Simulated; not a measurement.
# Dy4InGe4Ni2, PBE: a self-consistent calculation at fixed positions

Program: an electronic-structure code (development build), plane waves with its own PAW datasets. The cell is strained, with displaced atoms. It was generated, and needn't be a real material.

## Input

Lengths are in Å, energies in eV and positions fractional. Keys for the starting density, mixing and convergence are left out.

```yaml
crystal:
  lattice:
    - [0.108126, 4.054809, 0.019981]
    - [7.385567, -1.82997, -0.190316]
    - [2.314668, 0.025816, -6.502981]
  atoms:
    - { symbol: Dy, position: [0.403822, 0.832957, 0.376456] }
    - { symbol: Dy, position: [0.586737, 0.177229, 0.60083] }
    - { symbol: Dy, position: [0.338655, 0.701131, 0.957856] }
    - { symbol: Dy, position: [0.682953, 0.308463, 0.075555] }
    - { symbol: In, position: [0.007247, 0.995567, 0.023629] }
    - { symbol: Ge, position: [0.200616, 0.415484, 0.736929] }
    - { symbol: Ge, position: [0.77138, 0.590257, 0.260823] }
    - { symbol: Ge, position: [0.072344, 0.130373, 0.349258] }
    - { symbol: Ge, position: [0.922777, 0.88315, 0.651534] }
    - { symbol: Ni, position: [0.210773, 0.448888, 0.359533] }
    - { symbol: Ni, position: [0.803652, 0.57455, 0.648714] }
kpoints:
  mp_grid: { grid: [5, 3, 3], shift: [0.0, 0.5, 0.0] }
magnetization:
  spin_polarized: false
scf:
  occupations: { method: fermi_dirac }
  lower_state_search: "off"
hamiltonian:
  pseudopotentials: { kind: paw }
  xc: pbe
basis:
  ecutwfc: 420
```

## Result

- Free energy: -76870.0602 eV per cell, -6988.1873 eV per atom (its zero depends on the PAW datasets)
- Energy extrapolated to zero smearing: -76868.6174 eV per cell
- Valence electrons: 185
- k-points at the start of the run: 23
- Spin: not polarised

Electrons near each atom are the smooth valence density's integral over a sphere (radii in Å: Dy 1.40, In 1.40, Ge 1.40, Ni 1.38). The spheres may overlap, only waves up to 11 Å⁻¹ are summed, and the values aren't ionic charges.

| Atom | Electrons |
|---|---|
| Dy 1 | 18.08 |
| Dy 2 | 18.09 |
| Dy 3 | 18.09 |
| Dy 4 | 18.09 |
| In 5 | 11.64 |
| Ge 6 | 13.29 |
| Ge 7 | 13.41 |
| Ge 8 | 13.55 |
| Ge 9 | 13.44 |
| Ni 10 | 18.05 |
| Ni 11 | 17.97 |

Long-wave Fourier components of the smooth valence density, as its integral over the cell times exp(-iG·r), in electrons:

| h k l | d, Å | Re | Im |
|---|---|---|---|
| 0 1 0 | 6.941 | -18.4 | 2.07 |
| 0 0 1 | 6.445 | -20.3 | -6.53 |
| 0 1 1 | 5.890 | -5.28 | 2.08 |
| 0 1 -1 | 4.054 | 2.11 | 3.50 |
| 1 0 0 | 3.946 | 3.52 | 0.13 |
| 1 -1 0 | 3.833 | -5.71 | 0.54 |
| 0 2 1 | 3.650 | -11.6 | 3.24 |
| 1 0 1 | 3.509 | -12.6 | 3.38 |
| 0 2 0 | 3.470 | 1.36 | -0.63 |
| 1 -1 -1 | 3.466 | -14.1 | -0.61 |
| 0 1 2 | 3.429 | 4.86 | -1.55 |
| 1 0 -1 | 3.237 | 7.64 | -3.04 |
| 0 0 2 | 3.222 | -2.30 | -5.76 |
| 1 -1 1 | 3.146 | 4.69 | 2.55 |

This state isn't known to be the ground state.
